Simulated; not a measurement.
# Mg2Ti2O8, r2SCAN: a self-consistent calculation at fixed positions

Program: an electronic-structure code (development build), plane waves with its own PAW datasets. The cell is a known structure type with other elements put in, then strained and with its atoms displaced. It was generated, and needn't be a real material.

## Input

Lengths are in Å, energies in eV and positions fractional. Keys for the starting density, mixing and convergence are left out.

```yaml
crystal:
  lattice:
    - [4.66459, -0.000868, -0.007123]
    - [-0.001051, 5.647833, 0.005016]
    - [-0.078651, 0.004377, 4.919462]
  atoms:
    - { symbol: Mg, position: [0.512141, 0.684043, 0.240304] }
    - { symbol: Mg, position: [0.498756, 0.345353, 0.741422] }
    - { symbol: Ti, position: [0.990444, 0.171546, 0.280159] }
    - { symbol: Ti, position: [0.995764, 0.791409, 0.750271] }
    - { symbol: O, position: [0.214694, 0.11709, 0.915618] }
    - { symbol: O, position: [0.782258, 0.092829, 0.580359] }
    - { symbol: O, position: [0.767625, 0.898836, 0.042368] }
    - { symbol: O, position: [0.207506, 0.910986, 0.447713] }
    - { symbol: O, position: [0.26787, 0.36168, 0.406203] }
    - { symbol: O, position: [0.756605, 0.380309, 0.100079] }
    - { symbol: O, position: [0.735245, 0.613583, 0.612782] }
    - { symbol: O, position: [0.260636, 0.621273, 0.913837] }
kpoints:
  mp_grid: { grid: [4, 3, 4], shift: [0.5, 0.0, 0.5] }
magnetization:
  spin_polarized: false
scf:
  occupations: { method: fermi_dirac, width: 0.0166 }
  lower_state_search: "off"
hamiltonian:
  pseudopotentials: { kind: paw }
  xc: r2scan
basis:
  ecutwfc: 500
```

## Result

- Free energy: -13414.5510 eV per cell, -1117.8792 eV per atom (its zero depends on the PAW datasets)
- Energy extrapolated to zero smearing: -13414.5484 eV per cell
- Valence electrons: 92
- k-points at the start of the run: 24
- Spin: not polarised

Electrons near each atom are the smooth valence density's integral over a sphere (radii in Å: Mg 1.40, Ti 1.40, O 0.95). The spheres may overlap, only waves up to 11 Å⁻¹ are summed, and the values aren't ionic charges.

| Atom | Electrons |
|---|---|
| Mg 1 | 9.49 |
| Mg 2 | 9.80 |
| Ti 3 | 12.41 |
| Ti 4 | 12.77 |
| O 5 | 5.48 |
| O 6 | 5.65 |
| O 7 | 5.64 |
| O 8 | 5.66 |
| O 9 | 5.68 |
| O 10 | 5.63 |
| O 11 | 5.79 |
| O 12 | 5.74 |

Long-wave Fourier components of the smooth valence density, as its integral over the cell times exp(-iG·r), in electrons:

| h k l | d, Å | Re | Im |
|---|---|---|---|
| 0 1 0 | 5.648 | 0.85 | 0.55 |
| 0 0 1 | 4.919 | -1.28 | 2.54 |
| 1 0 0 | 4.664 | 4.95 | 1.59 |
| 0 1 1 | 3.713 | -6.96 | 1.04 |
| 0 1 -1 | 3.706 | 3.35 | 4.87 |
| 1 -1 0 | 3.597 | 18.7 | 0.34 |
| 1 1 0 | 3.596 | 15.7 | -0.53 |
| 1 0 -1 | 3.415 | -1.69 | 0.63 |
| 1 0 1 | 3.355 | -1.25 | 1.15 |
| 1 -1 -1 | 2.924 | -26.0 | 0.74 |
| 1 1 -1 | 2.920 | 23.1 | 1.33 |
| 1 1 1 | 2.886 | -24.7 | 0.45 |
| 1 -1 1 | 2.884 | 20.9 | 2.45 |
| 0 2 0 | 2.824 | -11.3 | -1.17 |

This state isn't known to be the ground state.
